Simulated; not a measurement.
# HKLa2F6, r2SCAN: a self-consistent calculation at fixed positions

Program: an electronic-structure code (development build), plane waves with its own PAW datasets. The cell is a known structure type with other elements put in, then strained and with its atoms displaced. It was generated, and needn't be a real material.

## Input

Lengths are in Å, energies in eV and positions fractional. Keys for the starting density, mixing and convergence are left out.

```yaml
crystal:
  lattice:
    - [-0.047777, 4.221619, 4.101535]
    - [4.19016, -0.07591, 4.129668]
    - [4.069258, 4.128851, 0.044991]
  atoms:
    - { symbol: H, position: [0.9817, 0.025135, 0.992743] }
    - { symbol: K, position: [0.501428, 0.509978, 0.493173] }
    - { symbol: La, position: [0.235517, 0.280602, 0.254302] }
    - { symbol: La, position: [0.746969, 0.758864, 0.745292] }
    - { symbol: F, position: [0.775707, 0.197547, 0.283395] }
    - { symbol: F, position: [0.242503, 0.753732, 0.217836] }
    - { symbol: F, position: [0.256403, 0.765582, 0.731362] }
    - { symbol: F, position: [0.77428, 0.219818, 0.768667] }
    - { symbol: F, position: [0.234326, 0.224434, 0.780078] }
    - { symbol: F, position: [0.794837, 0.757482, 0.221558] }
kpoints:
  mp_grid: { grid: [4, 4, 4], shift: [0.0, 0.5, 0.5] }
magnetization:
  spin_polarized: false
scf:
  occupations: { method: fermi_dirac }
  lower_state_search: "off"
hamiltonian:
  pseudopotentials: { kind: paw }
  xc: r2scan
basis:
  ecutwfc: 500
```

## Result

- Free energy: -18953.4094 eV per cell, -1895.3409 eV per atom (its zero depends on the PAW datasets)
- Energy extrapolated to zero smearing: -18953.2602 eV per cell
- Valence electrons: 74
- k-points at the start of the run: 32
- Spin: not polarised

Electrons near each atom are the smooth valence density's integral over a sphere (radii in Å: H 0.66, K 1.40, La 1.40, F 0.96). The spheres may overlap, only waves up to 11 Å⁻¹ are summed, and the values aren't ionic charges.

| Atom | Electrons |
|---|---|
| H 1 | 0.37 |
| K 2 | 8.45 |
| La 3 | 8.05 |
| La 4 | 8.05 |
| F 5 | 6.72 |
| F 6 | 6.71 |
| F 7 | 6.74 |
| F 8 | 6.70 |
| F 9 | 6.70 |
| F 10 | 6.71 |

Long-wave Fourier components of the smooth valence density, as its integral over the cell times exp(-iG·r), in electrons:

| h k l | d, Å | Re | Im |
|---|---|---|---|
| 0 1 0 | 4.880 | -1.77 | 0.96 |
| 1 0 0 | 4.835 | -1.21 | -0.22 |
| 1 1 1 | 4.765 | -2.07 | 0.22 |
| 0 0 1 | 4.696 | -4.21 | -0.09 |
| 1 0 1 | 4.211 | 7.43 | -3.27 |
| 0 1 1 | 4.151 | 7.61 | 2.65 |
| 1 1 0 | 4.093 | 8.12 | 1.32 |
| 1 -1 0 | 3.017 | 3.32 | 3.97 |
| 2 1 1 | 2.942 | 3.19 | -0.52 |
| 1 2 1 | 2.941 | 2.42 | -1.36 |
| 0 1 -1 | 2.928 | 2.18 | -1.02 |
| 1 1 2 | 2.898 | 2.93 | -1.25 |
| 1 0 -1 | 2.889 | 2.84 | 0.59 |
| 1 -1 1 | 2.559 | -1.91 | -1.15 |

This state isn't known to be the ground state.
